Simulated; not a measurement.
# C4B4Nd2, PBE: a self-consistent calculation at fixed positions

Program: an electronic-structure code (development build), plane waves with its own PAW datasets. The cell is a known structure type with other elements put in, at an estimated volume. It was generated, and needn't be a real material.

## Input

Lengths are in Å, energies in eV and positions fractional. Keys for the starting density, mixing and convergence are left out.

```yaml
crystal:
  lattice:
    - [5.448286, 0.0, 0.0]
    - [0.0, 5.448286, 0.0]
    - [0.0, 0.0, 3.612473]
  atoms:
    - { symbol: C, position: [0.163, 0.663, 0.5] }
    - { symbol: C, position: [0.337, 0.163, 0.5] }
    - { symbol: C, position: [0.837, 0.337, 0.5] }
    - { symbol: C, position: [0.663, 0.837, 0.5] }
    - { symbol: B, position: [0.364, 0.864, 0.5] }
    - { symbol: B, position: [0.136, 0.364, 0.5] }
    - { symbol: B, position: [0.636, 0.136, 0.5] }
    - { symbol: B, position: [0.864, 0.636, 0.5] }
    - { symbol: Nd, position: [0.0, 0.0, 0.0], spin: 3.0 }
    - { symbol: Nd, position: [0.5, 0.5, 0.0], spin: 3.0 }
kpoints:
  mp_grid: { grid: [4, 4, 5], shift: [0.0, 0.0, 0.0] }
magnetization:
  spin_polarized: true
scf:
  occupations: { method: fermi_dirac }
hamiltonian:
  pseudopotentials: { kind: paw }
  xc: pbe
basis:
  ecutwfc: 420
```

## Result

- Free energy: -16293.5440 eV per cell, -1629.3544 eV per atom (its zero depends on the PAW datasets)
- Energy extrapolated to zero smearing: -16293.4346 eV per cell
- Valence electrons: 56
- k-points at the start of the run: 42 (the crystal's symmetry wasn't imposed)
- Spin: collinear
- Total spin moment of the cell: about 6.5 μB

Electrons near each atom are the smooth valence density's integral over a sphere (radii in Å: C 1.06, B 1.15, Nd 1.40). The spheres may overlap, only waves up to 11 Å⁻¹ are summed, and the values aren't ionic charges. The spin moments are the program's own, from other spheres that don't overlap.

| Atom | Electrons | Spin moment, μB |
|---|---|---|
| C 1 | 4.23 | -0.02 |
| C 2 | 4.23 | -0.02 |
| C 3 | 4.23 | -0.02 |
| C 4 | 4.23 | -0.02 |
| B 5 | 3.67 | 0.00 |
| B 6 | 3.67 | 0.00 |
| B 7 | 3.67 | 0.00 |
| B 8 | 3.67 | 0.00 |
| Nd 9 | 11.68 | 3.09 |
| Nd 10 | 11.68 | 3.08 |

Long-wave Fourier components of the smooth valence density, as its integral over the cell times exp(-iG·r), in electrons:

| h k l | d, Å | Re | Im |
|---|---|---|---|
| 1 1 0 | 3.853 | 10.8 | 0.00 |
| 1 -1 0 | 3.853 | 10.8 | 0.00 |
| 0 0 1 | 3.612 | -2.06 | 0.00 |
| 0 2 0 | 2.724 | 6.68 | 0.00 |
| 2 0 0 | 2.724 | 6.67 | 0.00 |
| 1 1 1 | 2.635 | 15.1 | 0.00 |
| 1 1 -1 | 2.635 | 15.1 | 0.00 |
| 1 -1 1 | 2.635 | 15.1 | 0.00 |
| 1 -1 -1 | 2.635 | 15.1 | 0.00 |
| 1 2 0 | 2.437 | -2.89 | 0.00 |
| 1 -2 0 | 2.437 | 2.89 | 0.00 |
| 2 1 0 | 2.437 | 2.90 | 0.00 |
| 2 -1 0 | 2.437 | -2.90 | 0.00 |
| 0 2 1 | 2.175 | 11.0 | 0.00 |

This state isn't known to be the ground state. An open f shell has many self-consistent states, and a run often ends in a higher one.
